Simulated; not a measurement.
# Pb2V2O6, r2SCAN: a self-consistent calculation at fixed positions

Program: an electronic-structure code (development build), plane waves with its own PAW datasets. The cell matches entry 4004042 of the Crystallography Open Database, at 1.035 times its volume per atom.

## Input

Lengths are in Å, energies in eV and positions fractional. Keys for the starting density, mixing and convergence are left out.

```yaml
crystal:
  lattice:
    - [3.84748732, 0.0, 0.0]
    - [0.0, 3.84748732, 0.0]
    - [0.0, 0.0, 9.46075417]
  atoms:
    - { symbol: Pb, position: [0.0, 0.0, 0.0] }
    - { symbol: Pb, position: [0.0, 0.0, 0.5] }
    - { symbol: V, position: [0.5, 0.5, 0.2834] }
    - { symbol: V, position: [0.5, 0.5, 0.7834] }
    - { symbol: O, position: [0.5, 0.5, 0.1051] }
    - { symbol: O, position: [0.5, 0.5, 0.6051] }
    - { symbol: O, position: [0.5, 0.0, 0.34445] }
    - { symbol: O, position: [0.5, 0.0, 0.84445] }
    - { symbol: O, position: [0.0, 0.5, 0.34445] }
    - { symbol: O, position: [0.0, 0.5, 0.84445] }
kpoints:
  mp_grid: { grid: [5, 5, 2], shift: [0.0, 0.0, 0.0] }
magnetization:
  spin_polarized: true
scf:
  occupations: { method: fermi_dirac, width: 0.075 }
hamiltonian:
  pseudopotentials: { kind: paw }
  xc: r2scan
basis:
  ecutwfc: 500
```

## Result

- Free energy: -33092.8505 eV per cell, -3309.2851 eV per atom (its zero depends on the PAW datasets)
- Energy extrapolated to zero smearing: -33092.8490 eV per cell
- Valence electrons: 90
- k-points at the start of the run: 12
- Spin: collinear
- Total spin moment of the cell: about 2.0 μB

Electrons near each atom are the smooth valence density's integral over a sphere (radii in Å: Pb 1.40, V 1.40, O 0.95). The spheres may overlap, only waves up to 11 Å⁻¹ are summed, and the values aren't ionic charges. The spin moments are the program's own, from other spheres that don't overlap.

| Atom | Electrons | Spin moment, μB |
|---|---|---|
| Pb 1 | 11.87 | 0.00 |
| Pb 2 | 11.87 | 0.00 |
| V 3 | 13.17 | 0.74 |
| V 4 | 13.17 | 0.74 |
| O 5 | 5.69 | -0.10 |
| O 6 | 5.69 | -0.10 |
| O 7 | 5.71 | 0.01 |
| O 8 | 5.71 | 0.01 |
| O 9 | 5.71 | 0.01 |
| O 10 | 5.71 | 0.01 |

Long-wave Fourier components of the smooth valence density, as its integral over the cell times exp(-iG·r), in electrons:

| h k l | d, Å | Re | Im |
|---|---|---|---|
| 0 0 2 | 4.730 | -3.73 | 18.0 |
| 0 1 0 | 3.848 | -10.5 | 0.00 |
| 1 0 0 | 3.848 | -10.5 | 0.00 |
| 0 1 2 | 2.985 | 27.6 | 1.99 |
| 0 1 -2 | 2.985 | 27.6 | -1.99 |
| 1 0 2 | 2.985 | 27.6 | 1.99 |
| 1 0 -2 | 2.985 | 27.6 | -1.99 |
| 1 1 0 | 2.721 | 20.1 | 0.00 |
| 1 -1 0 | 2.721 | 20.1 | 0.00 |
| 0 0 4 | 2.365 | 3.11 | -24.2 |
| 1 1 2 | 2.358 | 6.21 | -15.6 |
| 1 1 -2 | 2.358 | 6.21 | 15.6 |
| 1 -1 2 | 2.358 | 6.21 | -15.6 |
| 1 -1 -2 | 2.358 | 6.21 | 15.6 |

This state isn't known to be the ground state.
